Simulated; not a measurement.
# NaClPt4, PBE: a self-consistent calculation at fixed positions

Program: an electronic-structure code (development build), plane waves with its own PAW datasets. The cell is a known structure type with other elements put in, at an estimated volume. It was generated, and needn't be a real material.

## Input

Lengths are in Å, energies in eV and positions fractional. Keys for the starting density, mixing and convergence are left out.

```yaml
crystal:
  lattice:
    - [0.0, 4.119524, 4.119524]
    - [4.119524, 0.0, 4.119524]
    - [4.119524, 4.119524, 0.0]
  atoms:
    - { symbol: Na, position: [0.5, 0.5, 0.5] }
    - { symbol: Cl, position: [0.0, 0.0, 0.0] }
    - { symbol: Pt, position: [0.127, 0.127, 0.127] }
    - { symbol: Pt, position: [0.619, 0.127, 0.127] }
    - { symbol: Pt, position: [0.127, 0.127, 0.619] }
    - { symbol: Pt, position: [0.127, 0.619, 0.127] }
kpoints:
  mp_grid: { grid: [4, 4, 4], shift: [0.0, 0.0, 0.0] }
magnetization:
  spin_polarized: false
scf:
  occupations: { method: fermi_dirac, width: 0.0442 }
  lower_state_search: "off"
hamiltonian:
  pseudopotentials: { kind: paw }
  xc: pbe
basis:
  ecutwfc: 420
```

## Result

- Free energy: -52646.3586 eV per cell, -8774.3931 eV per atom (its zero depends on the PAW datasets)
- Energy extrapolated to zero smearing: -52646.3323 eV per cell
- Valence electrons: 88
- k-points at the start of the run: 8
- Spin: not polarised

Electrons near each atom are the smooth valence density's integral over a sphere (radii in Å: Na 1.40, Cl 1.28, Pt 1.40). The spheres may overlap, only waves up to 11 Å⁻¹ are summed, and the values aren't ionic charges.

| Atom | Electrons |
|---|---|
| Na 1 | 8.17 |
| Cl 2 | 10.77 |
| Pt 3 | 17.66 |
| Pt 4 | 17.66 |
| Pt 5 | 17.66 |
| Pt 6 | 17.66 |

Long-wave Fourier components of the smooth valence density, as its integral over the cell times exp(-iG·r), in electrons:

| h k l | d, Å | Re | Im |
|---|---|---|---|
| 0 0 1 | 4.757 | 17.2 | -21.2 |
| 0 1 0 | 4.757 | 17.2 | -21.2 |
| 1 0 0 | 4.757 | 17.2 | -21.2 |
| 1 1 1 | 4.757 | 17.2 | 21.2 |
| 0 1 1 | 4.120 | 10.7 | 0.00 |
| 1 0 1 | 4.120 | 10.7 | 0.00 |
| 1 1 0 | 4.120 | 10.7 | 0.00 |
| 0 1 -1 | 2.913 | 9.70 | 0.00 |
| 1 0 -1 | 2.913 | 9.70 | 0.00 |
| 1 1 2 | 2.913 | 9.70 | 0.00 |
| 1 2 1 | 2.913 | 9.70 | 0.00 |
| 1 -1 0 | 2.913 | 9.70 | 0.00 |
| 2 1 1 | 2.913 | 9.70 | 0.00 |
| 0 1 2 | 2.484 | -16.2 | -12.5 |

This state isn't known to be the ground state.
